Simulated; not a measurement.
# PdI2Cs2Br3, a composed functional: a self-consistent calculation at fixed positions

Program: an electronic-structure code (development build), plane waves with its own PAW datasets. The cell is a crystal's, with a point defect. It was generated, and needn't be a real material.

## Input

Lengths are in Å, energies in eV and positions fractional. Keys for the starting density, mixing and convergence are left out.

```yaml
crystal:
  lattice:
    - [-4.313979, 4.275818, 4.653799]
    - [4.284676, -4.26727, 4.61843]
    - [4.326891, 4.280182, -4.645812]
  atoms:
    - { symbol: Pd, position: [0.030066, 0.002545, 0.00294] }
    - { symbol: I, position: [0.337038, 0.310645, 0.979243] }
    - { symbol: I, position: [0.588955, 0.645247, 0.954772] }
    - { symbol: Cs, position: [0.776819, 0.252521, 0.485455] }
    - { symbol: Cs, position: [0.242045, 0.783262, 0.514265] }
    - { symbol: Br, position: [0.216242, 0.210169, 0.416272] }
    - { symbol: Br, position: [0.801985, 0.821419, 0.611177] }
    - { symbol: Br, position: [0.780079, 0.222565, 0.996607] }
kpoints:
  mp_grid: { grid: [2, 2, 2], shift: [0, 0, 0] }
magnetization:
  spin_polarized: false
scf:
  occupations: { method: fermi_dirac }
hamiltonian:
  pseudopotentials: { kind: paw }
  xc:
    exchange: pbe
    correlation: pbe
    exx: { coeff: 0.156, omega: 0.108 }
total_charge: 1
basis:
  ecutwfc: 420
```

## Result

The hybrid ran on the mesh above. Its free energy and density were then corrected to a 3×3×3 mesh, by adding the change that a PBE run showed between the two meshes.

- Free energy: -41716.9187 eV per cell, -5214.6148 eV per atom (its zero depends on the PAW datasets)
- Valence electrons: 90
- k-points at the start of the run: 8
- Spin: not polarised

Electrons near each atom are the smooth valence density's integral over a sphere (radii in Å: Pd 1.40, I 1.40, Cs 1.40, Br 1.40). The spheres may overlap, only waves up to 11 Å⁻¹ are summed, and the values aren't ionic charges.

| Atom | Electrons |
|---|---|
| Pd 1 | 17.02 |
| I 2 | 14.95 |
| I 3 | 14.94 |
| Cs 4 | 6.66 |
| Cs 5 | 6.66 |
| Br 6 | 6.04 |
| Br 7 | 6.08 |
| Br 8 | 5.89 |

Long-wave Fourier components of the smooth valence density, as its integral over the cell times exp(-iG·r), in electrons:

| h k l | d, Å | Re | Im |
|---|---|---|---|
| 1 0 -1 | 6.330 | -0.89 | 2.83 |
| 1 0 0 | 6.294 | 1.11 | -2.35 |
| 0 1 0 | 6.290 | 7.67 | -8.60 |
| 0 1 -1 | 6.282 | 7.16 | -4.87 |
| 0 0 1 | 6.079 | 27.7 | 6.61 |
| 1 -1 0 | 6.060 | 37.2 | 1.80 |
| 1 1 -1 | 4.636 | 9.19 | -3.27 |
| 1 -1 -1 | 4.306 | 37.4 | -3.58 |
| 1 -1 1 | 4.278 | 34.7 | 6.95 |
| 2 0 -1 | 3.692 | 22.6 | -4.83 |
| 1 1 -2 | 3.692 | 8.88 | -3.58 |
| 1 1 0 | 3.681 | 12.9 | -5.55 |
| 0 2 -1 | 3.672 | 11.8 | -5.17 |
| 1 0 -2 | 3.562 | -3.40 | 3.15 |

This state isn't known to be the ground state.
